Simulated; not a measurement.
# S4Ba2Ir2, r2SCAN with spin-orbit coupling: a self-consistent calculation at fixed positions

Program: an electronic-structure code (development build), plane waves with its own PAW datasets. The cell is a known structure type with other elements put in, then strained and with its atoms displaced. It was generated, and needn't be a real material.

## Input

Lengths are in Å, energies in eV and positions fractional. Keys for the starting density, mixing and convergence are left out.

```yaml
crystal:
  lattice:
    - [4.426292, -0.01688, -0.001639]
    - [-0.01688, 4.413017, -0.030928]
    - [-0.003291, -0.062087, 8.8044]
  atoms:
    - { symbol: S, position: [0.756071, 0.292006, 0.504375] }
    - { symbol: S, position: [0.287064, 0.772316, 0.501036] }
    - { symbol: S, position: [0.24101, 0.269292, 0.163173] }
    - { symbol: S, position: [0.764533, 0.781742, 0.847225] }
    - { symbol: Ba, position: [0.222229, 0.260327, 0.816385] }
    - { symbol: Ba, position: [0.73441, 0.765011, 0.196104] }
    - { symbol: Ir, position: [0.212863, 0.246225, 0.424082], spin: 1, spin_axis: [-0.00037, -0.00705, 0.99998] }
    - { symbol: Ir, position: [0.743605, 0.743852, 0.585737], spin: 1, spin_axis: [-0.00037, -0.00705, 0.99998] }
kpoints:
  mp_grid: { grid: [4, 4, 2], shift: [0.5, 0.5, 0.5] }
magnetization:
  noncollinear: true
  spin_orbit: true
scf:
  occupations: { method: fermi_dirac }
hamiltonian:
  pseudopotentials: { kind: paw_fr }
  xc: r2scan
basis:
  ecutwfc: 500
```

## Result

- Free energy: -39380.4412 eV per cell, -4922.5551 eV per atom (its zero depends on the PAW datasets)
- Energy extrapolated to zero smearing: -39380.3944 eV per cell
- Valence electrons: 78
- k-points at the start of the run: 32
- Spin: spinor wavefunctions, with every site's spin moment under 0.01 μB

Electrons near each atom are the smooth valence density's integral over a sphere (radii in Å: S 1.32, Ba 1.40, Ir 1.40). The spheres may overlap, only waves up to 11 Å⁻¹ are summed, and the values aren't ionic charges.

| Atom | Electrons |
|---|---|
| S 1 | 6.10 |
| S 2 | 5.96 |
| S 3 | 5.52 |
| S 4 | 5.52 |
| Ba 5 | 7.39 |
| Ba 6 | 7.39 |
| Ir 7 | 16.48 |
| Ir 8 | 16.56 |

Long-wave Fourier components of the smooth valence density, as its integral over the cell times exp(-iG·r), in electrons:

| h k l | d, Å | Re | Im |
|---|---|---|---|
| 0 0 1 | 8.804 | -26.2 | 0.59 |
| 1 0 0 | 4.426 | 2.79 | 0.50 |
| 0 1 0 | 4.413 | -0.19 | 0.04 |
| 0 0 2 | 4.402 | 10.2 | -0.24 |
| 0 1 -1 | 3.967 | 9.59 | 0.26 |
| 1 0 -1 | 3.956 | 8.00 | 0.02 |
| 1 0 1 | 3.953 | -9.75 | -0.37 |
| 0 1 1 | 3.923 | -7.89 | -0.09 |
| 0 1 -2 | 3.139 | -17.7 | -2.17 |
| 1 -1 0 | 3.137 | 28.0 | 4.23 |
| 1 0 -2 | 3.122 | -16.7 | -4.10 |
| 1 0 2 | 3.120 | 17.4 | 2.28 |
| 1 1 0 | 3.113 | -27.8 | -4.77 |
| 0 1 2 | 3.095 | 16.5 | 0.08 |

This state isn't known to be the ground state.
